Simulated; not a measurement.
# Pr2Pd2K2O6, PBE: a self-consistent calculation at fixed positions

Program: an electronic-structure code (development build), plane waves with its own PAW datasets. The cell is strained, with displaced atoms. It was generated, and needn't be a real material.

## Input

Lengths are in Å, energies in eV and positions fractional. Keys for the starting density, mixing and convergence are left out.

```yaml
crystal:
  lattice:
    - [0.126324, 4.129129, 0.091697]
    - [6.644007, -1.852908, -0.145285]
    - [2.060528, -0.10354, -7.11558]
  atoms:
    - { symbol: Pr, position: [0.648001, 0.312928, 0.91131] }
    - { symbol: Pr, position: [0.354127, 0.705026, 0.08197] }
    - { symbol: Pd, position: [0.993701, 0.010829, 0.21644] }
    - { symbol: Pd, position: [0.001913, 0.976294, 0.777858] }
    - { symbol: K, position: [0.363029, 0.714498, 0.572082] }
    - { symbol: K, position: [0.647436, 0.283475, 0.442002] }
    - { symbol: O, position: [0.829447, 0.664179, 0.865711] }
    - { symbol: O, position: [0.175291, 0.339361, 0.128121] }
    - { symbol: O, position: [0.481462, 0.974668, 0.8001] }
    - { symbol: O, position: [0.502468, 0.010428, 0.191139] }
    - { symbol: O, position: [0.158986, 0.304005, 0.72995] }
    - { symbol: O, position: [0.849349, 0.704406, 0.275993] }
kpoints:
  mp_grid: { grid: [5, 3, 3], shift: [0.5, 0.5, 0.0] }
magnetization:
  spin_polarized: false
scf:
  occupations: { method: fermi_dirac }
  lower_state_search: "off"
hamiltonian:
  pseudopotentials: { kind: paw }
  xc: pbe
basis:
  ecutwfc: 420
```

## Result

- Free energy: -34302.1105 eV per cell, -2858.5092 eV per atom (its zero depends on the PAW datasets)
- Energy extrapolated to zero smearing: -34301.6650 eV per cell
- Valence electrons: 116
- k-points at the start of the run: 23
- Spin: not polarised

Electrons near each atom are the smooth valence density's integral over a sphere (radii in Å: Pr 1.40, Pd 1.40, K 1.40, O 0.95). The spheres may overlap, only waves up to 11 Å⁻¹ are summed, and the values aren't ionic charges.

| Atom | Electrons |
|---|---|
| Pr 1 | 10.39 |
| Pr 2 | 10.41 |
| Pd 3 | 17.55 |
| Pd 4 | 17.54 |
| K 5 | 7.88 |
| K 6 | 7.86 |
| O 7 | 5.64 |
| O 8 | 5.59 |
| O 9 | 5.66 |
| O 10 | 5.65 |
| O 11 | 5.59 |
| O 12 | 5.62 |

Long-wave Fourier components of the smooth valence density, as its integral over the cell times exp(-iG·r), in electrons:

| h k l | d, Å | Re | Im |
|---|---|---|---|
| 0 0 1 | 7.079 | 20.6 | 1.44 |
| 0 1 0 | 6.402 | 23.8 | 2.36 |
| 0 1 1 | 5.645 | 6.28 | -0.28 |
| 0 1 -1 | 4.176 | 1.50 | 1.57 |
| 1 0 0 | 4.008 | 11.0 | -0.08 |
| 1 -1 0 | 3.841 | 12.4 | -0.85 |
| 1 -1 -1 | 3.580 | 0.55 | -0.11 |
| 0 1 2 | 3.574 | -25.1 | -3.63 |
| 1 0 1 | 3.559 | 4.43 | -1.35 |
| 0 0 2 | 3.539 | -27.3 | -1.38 |
| 1 0 -1 | 3.420 | 2.45 | -0.29 |
| 0 2 1 | 3.304 | -2.12 | 1.22 |
| 1 -1 1 | 3.204 | 7.42 | -0.16 |
| 0 2 0 | 3.201 | 1.78 | 4.24 |

This state isn't known to be the ground state.
